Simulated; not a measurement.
# Co2Se2, r2SCAN: a self-consistent calculation at fixed positions

Program: an electronic-structure code (development build), plane waves with its own PAW datasets. The cell matches entry 9008886 of the Crystallography Open Database, at 0.996 times its volume per atom.

## Input

Lengths are in Å, energies in eV and positions fractional. Keys for the starting density, mixing and convergence are left out.

```yaml
crystal:
  lattice:
    - [1.812528, 3.139388, 0.0]
    - [-1.812528, 3.139388, 0.0]
    - [0.0, 0.0, 5.294256]
  atoms:
    - { symbol: Co, position: [0.0, 0.0, 0.0] }
    - { symbol: Co, position: [0.0, 0.0, 0.5] }
    - { symbol: Se, position: [0.33333, 0.33334, 0.25] }
    - { symbol: Se, position: [0.66666, 0.66667, 0.75] }
kpoints:
  mp_grid: { grid: [6, 6, 4], shift: [0.0, 0.0, 0.5] }
magnetization:
  spin_polarized: false
scf:
  occupations: { method: fermi_dirac }
  lower_state_search: "off"
hamiltonian:
  pseudopotentials: { kind: paw }
  xc: r2scan
basis:
  ecutwfc: 500
```

## Result

- Free energy: -21219.6662 eV per cell, -5304.9165 eV per atom (its zero depends on the PAW datasets)
- Energy extrapolated to zero smearing: -21219.6021 eV per cell
- Valence electrons: 66
- k-points at the start of the run: 14
- Spin: not polarised

Electrons near each atom are the smooth valence density's integral over a sphere (radii in Å: Co 1.39, Se 1.40). The spheres may overlap, only waves up to 11 Å⁻¹ are summed, and the values aren't ionic charges.

| Atom | Electrons |
|---|---|
| Co 1 | 16.83 |
| Co 2 | 16.83 |
| Se 3 | 15.22 |
| Se 4 | 15.22 |

Long-wave Fourier components of the smooth valence density, as its integral over the cell times exp(-iG·r), in electrons:

| h k l | d, Å | Re | Im |
|---|---|---|---|
| 1 0 0 | 3.139 | 14.6 | 0.00 |
| 1 1 0 | 3.139 | 14.6 | 0.00 |
| 0 1 0 | 3.139 | 14.6 | 0.00 |
| 1 0 1 | 2.700 | -17.5 | 0.00 |
| 1 0 -1 | 2.700 | 17.5 | 0.00 |
| 1 1 1 | 2.700 | 17.5 | 0.00 |
| 1 1 -1 | 2.700 | -17.5 | 0.00 |
| 0 1 1 | 2.700 | -17.5 | 0.00 |
| 0 1 -1 | 2.700 | 17.5 | 0.00 |
| 0 0 2 | 2.647 | 3.70 | 0.00 |
| 0 1 2 | 2.024 | 27.2 | 0.00 |
| 0 1 -2 | 2.024 | 27.2 | 0.00 |
| 1 0 2 | 2.024 | 27.2 | 0.00 |
| 1 0 -2 | 2.024 | 27.2 | 0.00 |

This state isn't known to be the ground state.
